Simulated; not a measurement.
# Ni2P4, r2SCAN: a self-consistent calculation at fixed positions

Program: an electronic-structure code (development build), plane waves with its own PAW datasets. The cell is a slab in vacuum. It was generated, and needn't be a real material.

## Input

Lengths are in Å, energies in eV and positions fractional. Keys for the starting density, mixing and convergence are left out.

```yaml
crystal:
  lattice:
    - [4.375765, 0.0, 0.0]
    - [-2.217032, -5.181366, 0.0]
    - [0.0, 0.0, 20.80765531]
  atoms:
    - { symbol: Ni, position: [0.006049, 0.155012, 0.50703261] }
    - { symbol: Ni, position: [0.506365, 0.525255, 0.4085035] }
    - { symbol: P, position: [0.900191, 0.761227, 0.46982092] }
    - { symbol: P, position: [0.307205, 0.097275, 0.5914965] }
    - { symbol: P, position: [0.078886, 0.548605, 0.54276062] }
    - { symbol: P, position: [0.683419, 0.188162, 0.42406552] }
kpoints:
  mp_grid: { grid: [5, 4, 1], shift: [0.5, 0.5, 0.0] }
magnetization:
  spin_polarized: false
scf:
  occupations: { method: fermi_dirac, width: 0.0786 }
  lower_state_search: "off"
hamiltonian:
  pseudopotentials: { kind: paw }
  xc: r2scan
efield:
  axis: 3
  dipole_correction: true
basis:
  ecutwfc: 500
```

## Result

- Free energy: -14721.4592 eV per cell, -2453.5765 eV per atom (its zero depends on the PAW datasets)
- Energy extrapolated to zero smearing: -14721.4058 eV per cell
- Valence electrons: 56
- k-points at the start of the run: 10
- Spin: not polarised

Electrons near each atom are the smooth valence density's integral over a sphere (radii in Å: Ni 1.38, P 1.39). The spheres may overlap, only waves up to 11 Å⁻¹ are summed, and the values aren't ionic charges.

| Atom | Electrons |
|---|---|
| Ni 1 | 17.90 |
| Ni 2 | 17.39 |
| P 3 | 4.61 |
| P 4 | 3.89 |
| P 5 | 4.27 |
| P 6 | 4.13 |

Long-wave Fourier components of the smooth valence density, as its integral over the cell times exp(-iG·r), in electrons:

| h k l | d, Å | Re | Im |
|---|---|---|---|
| 0 0 1 | 20.808 | -50.8 | -8.12 |
| 0 0 2 | 10.404 | 37.3 | 13.3 |
| 0 0 3 | 6.936 | -20.5 | -13.8 |
| 0 0 4 | 5.202 | 6.00 | 9.34 |
| 0 1 0 | 5.181 | -5.68 | -11.5 |
| 0 1 1 | 5.028 | 5.55 | 20.2 |
| 0 1 -1 | 5.028 | 1.73 | 2.33 |
| 0 1 2 | 4.638 | -1.52 | -25.3 |
| 0 1 -2 | 4.638 | 5.11 | 3.99 |
| 0 0 5 | 4.162 | 2.21 | -1.52 |
| 0 1 3 | 4.151 | -4.91 | 25.3 |
| 0 1 -3 | 4.151 | -12.8 | -5.15 |
| 1 -1 0 | 4.039 | 21.0 | 9.53 |
| 1 0 0 | 4.023 | 2.59 | 0.51 |

This state isn't known to be the ground state.
